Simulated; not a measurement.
# ISnCu, r2SCAN with spin-orbit coupling: a self-consistent calculation at fixed positions

Program: an electronic-structure code (development build), plane waves with its own PAW datasets. The cell is a known structure type with other elements put in, then strained and with its atoms displaced. It was generated, and needn't be a real material.

## Input

Lengths are in Å, energies in eV and positions fractional. Keys for the starting density, mixing and convergence are left out.

```yaml
crystal:
  lattice:
    - [-0.005424, 3.666936, 3.600809]
    - [3.575454, -0.121065, 3.71645]
    - [3.422591, 3.629714, 0.031798]
  atoms:
    - { symbol: I, position: [0.558845, 0.500746, 0.46104] }
    - { symbol: Sn, position: [0.210275, 0.21496, 0.381847] }
    - { symbol: Cu, position: [0.013259, 0.021313, 0.915548], spin: 1, spin_axis: [0.68603, 0.72755, 0.00637] }
kpoints:
  mp_grid: { grid: [4, 4, 5], shift: [0.0, 0.0, 0.5] }
magnetization:
  noncollinear: true
  spin_orbit: true
scf:
  occupations: { method: fermi_dirac }
hamiltonian:
  pseudopotentials: { kind: paw_fr }
  xc: r2scan
basis:
  ecutwfc: 500
```

## Result

- Free energy: -20171.5145 eV per cell, -6723.8382 eV per atom (its zero depends on the PAW datasets)
- Energy extrapolated to zero smearing: -20171.5070 eV per cell
- Valence electrons: 50
- k-points at the start of the run: 80
- Spin: spinor wavefunctions, with every site's spin moment under 0.01 μB

Electrons near each atom are the smooth valence density's integral over a sphere (radii in Å: I 1.40, Sn 1.40, Cu 1.40). The spheres may overlap, only waves up to 11 Å⁻¹ are summed, and the values aren't ionic charges.

| Atom | Electrons |
|---|---|
| I 1 | 15.11 |
| Sn 2 | 12.33 |
| Cu 3 | 18.45 |

Long-wave Fourier components of the smooth valence density, as its integral over the cell times exp(-iG·r), in electrons:

| h k l | d, Å | Re | Im |
|---|---|---|---|
| 0 1 0 | 4.325 | 5.73 | -12.4 |
| 1 0 0 | 4.144 | 6.95 | -6.71 |
| 1 1 1 | 4.138 | 6.57 | 16.2 |
| 0 0 1 | 4.083 | -5.38 | -1.40 |
| 1 0 1 | 3.705 | 18.0 | 10.7 |
| 1 1 0 | 3.640 | 17.8 | -12.1 |
| 0 1 1 | 3.497 | 17.8 | 14.0 |
| 0 1 -1 | 2.625 | 22.8 | -4.63 |
| 1 -1 0 | 2.600 | 29.0 | -2.28 |
| 1 2 1 | 2.574 | 29.1 | 0.24 |
| 2 1 1 | 2.569 | 27.9 | -1.92 |
| 1 1 2 | 2.490 | 19.6 | 4.73 |
| 1 0 -1 | 2.472 | 20.7 | -6.72 |
| 1 -1 1 | 2.269 | -1.51 | 3.61 |

This state isn't known to be the ground state.
